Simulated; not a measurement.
# PdO2Ag2, r2SCAN: a self-consistent calculation at fixed positions

Program: an electronic-structure code (development build), plane waves with its own PAW datasets. The cell is strained, with displaced atoms. It was generated, and needn't be a real material.

## Input

Lengths are in Å, energies in eV and positions fractional. Keys for the starting density, mixing and convergence are left out.

```yaml
crystal:
  lattice:
    - [0.000452, 3.030264, -0.002247]
    - [4.594712, 0.000684, 0.006753]
    - [2.290246, 1.519171, -4.994051]
  atoms:
    - { symbol: Pd, position: [0.035787, 0.984502, 0.040677] }
    - { symbol: O, position: [0.349561, 0.874491, 0.257586] }
    - { symbol: O, position: [0.659463, 0.139104, 0.719549] }
    - { symbol: Ag, position: [0.358914, 0.313678, 0.307379] }
    - { symbol: Ag, position: [0.62789, 0.662337, 0.707112] }
kpoints:
  mp_grid: { grid: [6, 4, 4], shift: [0.0, 0.5, 0.0] }
magnetization:
  spin_polarized: false
scf:
  occupations: { method: fermi_dirac }
  lower_state_search: "off"
hamiltonian:
  pseudopotentials: { kind: paw }
  xc: r2scan
basis:
  ecutwfc: 500
```

## Result

- Free energy: -23325.3948 eV per cell, -4665.0790 eV per atom (its zero depends on the PAW datasets)
- Energy extrapolated to zero smearing: -23325.3883 eV per cell
- Valence electrons: 68
- k-points at the start of the run: 48
- Spin: not polarised

Electrons near each atom are the smooth valence density's integral over a sphere (radii in Å: Pd 1.40, O 0.95, Ag 1.40). The spheres may overlap, only waves up to 11 Å⁻¹ are summed, and the values aren't ionic charges.

| Atom | Electrons |
|---|---|
| Pd 1 | 18.08 |
| O 2 | 5.88 |
| O 3 | 5.57 |
| Ag 4 | 18.00 |
| Ag 5 | 17.94 |

Long-wave Fourier components of the smooth valence density, as its integral over the cell times exp(-iG·r), in electrons:

| h k l | d, Å | Re | Im |
|---|---|---|---|
| 0 0 1 | 4.996 | 3.34 | -3.39 |
| 0 1 0 | 4.179 | 7.05 | -0.02 |
| 0 1 1 | 4.170 | -0.75 | -2.61 |
| 1 0 1 | 2.901 | -8.96 | -5.45 |
| 1 0 0 | 2.899 | -10.2 | -3.09 |
| 0 1 -1 | 2.701 | 26.1 | 7.17 |
| 0 1 2 | 2.693 | 23.6 | -5.23 |
| 1 1 1 | 2.530 | 23.4 | -2.18 |
| 1 -1 0 | 2.529 | 23.0 | -3.99 |
| 0 0 2 | 2.498 | -16.3 | -4.33 |
| 0 2 1 | 2.297 | 34.9 | 1.40 |
| 1 -1 1 | 2.259 | -3.21 | -3.93 |
| 1 1 0 | 2.257 | 3.33 | -2.08 |
| 1 1 2 | 2.257 | 2.09 | -5.32 |

This state isn't known to be the ground state.
